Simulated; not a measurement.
# Cl, PBE: a self-consistent calculation at fixed positions

Program: an electronic-structure code (development build), plane waves with its own PAW datasets. The system is an isolated atom, molecule or cluster in a periodic box.

## Input

Lengths are in Å, energies in eV and positions fractional. Keys for the starting density, mixing and convergence are left out.

```yaml
crystal:
  lattice:
    - [5.708977, 0.0, 0.0]
    - [0.0, 5.994915, 0.0]
    - [0.0, 0.0, 6.751106]
  atoms:
    - { symbol: Cl, position: [0.379937, 0.043883, 0.314797] }
kpoints:
  mp_grid: { grid: [1, 1, 1], shift: [0.0, 0.0, 0.0] }
magnetization:
  spin_polarized: false
scf:
  occupations: { method: fermi_dirac }
  lower_state_search: "off"
hamiltonian:
  pseudopotentials: { kind: paw }
  xc: pbe
basis:
  ecutwfc: 420
```

## Result

- Free energy: -1077.9059 eV per cell, -1077.9059 eV per atom (its zero depends on the PAW datasets)
- Energy extrapolated to zero smearing: -1077.7708 eV per cell
- Valence electrons: 7
- k-points at the start of the run: 1
- Spin: not polarised

Electrons near each atom are the smooth valence density's integral over a sphere (radii in Å: Cl 1.28). The spheres may overlap, only waves up to 11 Å⁻¹ are summed, and the values aren't ionic charges.

| Atom | Electrons |
|---|---|
| Cl 1 | 5.83 |

Long-wave Fourier components of the smooth valence density, as its integral over the cell times exp(-iG·r), in electrons:

| h k l | d, Å | Re | Im |
|---|---|---|---|
| 0 0 1 | 6.751 | -2.39 | -5.54 |
| 0 1 0 | 5.995 | 5.59 | -1.58 |
| 1 0 0 | 5.709 | -4.16 | -3.91 |
| 0 1 1 | 4.483 | -3.17 | -3.90 |
| 0 1 -1 | 4.483 | -0.66 | 4.98 |
| 1 0 1 | 4.359 | -1.68 | 4.64 |
| 1 0 -1 | 4.359 | 4.53 | -1.97 |
| 1 1 0 | 4.134 | -4.22 | -2.19 |
| 1 -1 0 | 4.134 | -2.45 | -4.08 |
| 1 1 1 | 3.526 | -0.29 | 4.12 |
| 1 1 -1 | 3.526 | 3.20 | -2.61 |
| 1 -1 1 | 3.526 | -2.41 | 3.35 |
| 1 -1 -1 | 3.526 | 4.09 | -0.55 |
| 0 0 2 | 3.376 | -2.69 | 2.85 |

This state isn't known to be the ground state.
